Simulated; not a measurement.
# Zn2Sm2, r2SCAN: a self-consistent calculation at fixed positions

Program: an electronic-structure code (development build), plane waves with its own PAW datasets. The cell is disordered. It was generated, and needn't be a real material.

## Input

Lengths are in Å, energies in eV and positions fractional. Keys for the starting density, mixing and convergence are left out.

```yaml
crystal:
  lattice:
    - [4.959208, 0.274375, -0.162591]
    - [-0.617613, 4.368023, -0.292595]
    - [-0.388758, 0.102768, 4.726747]
  atoms:
    - { symbol: Zn, position: [0.791976, 0.678859, 0.34248] }
    - { symbol: Zn, position: [0.210658, 0.643292, 0.946528] }
    - { symbol: Sm, position: [0.817025, 0.095471, 0.877658] }
    - { symbol: Sm, position: [0.361082, 0.180384, 0.342279] }
kpoints:
  mp_grid: { grid: [4, 4, 4], shift: [0.5, 0.5, 0.5] }
magnetization:
  spin_polarized: false
scf:
  occupations: { method: fermi_dirac, width: 0.015 }
  lower_state_search: standard
hamiltonian:
  pseudopotentials: { kind: paw }
  xc: r2scan
basis:
  ecutwfc: 500
```

## Result

- Free energy: -23157.6821 eV per cell, -5789.4205 eV per atom (its zero depends on the PAW datasets)
- Energy extrapolated to zero smearing: -23157.6795 eV per cell
- Valence electrons: 56
- k-points at the start of the run: 32
- Spin: not polarised

Electrons near each atom are the smooth valence density's integral over a sphere (radii in Å: Zn 1.40, Sm 1.40). The spheres may overlap, only waves up to 11 Å⁻¹ are summed, and the values aren't ionic charges.

| Atom | Electrons |
|---|---|
| Zn 1 | 11.19 |
| Zn 2 | 11.22 |
| Sm 3 | 13.75 |
| Sm 4 | 13.73 |

Long-wave Fourier components of the smooth valence density, as its integral over the cell times exp(-iG·r), in electrons:

| h k l | d, Å | Re | Im |
|---|---|---|---|
| 1 0 0 | 4.919 | 2.39 | 1.75 |
| 0 0 1 | 4.709 | 6.14 | -6.90 |
| 0 1 0 | 4.402 | 3.88 | -0.07 |
| 1 0 -1 | 3.618 | 9.83 | -9.67 |
| 1 -1 0 | 3.432 | 1.03 | -1.41 |
| 0 1 -1 | 3.287 | -0.70 | -0.43 |
| 1 0 1 | 3.220 | 4.94 | 3.53 |
| 0 1 1 | 3.149 | 1.24 | 6.28 |
| 1 1 0 | 3.147 | -4.29 | 12.3 |
| 1 -1 -1 | 2.839 | 3.99 | 27.4 |
| 1 1 -1 | 2.754 | 22.4 | -10.6 |
| 1 -1 1 | 2.713 | -29.5 | 4.17 |
| 1 1 1 | 2.498 | 12.3 | 25.6 |
| 2 0 0 | 2.459 | -18.9 | 12.3 |

This state isn't known to be the ground state.
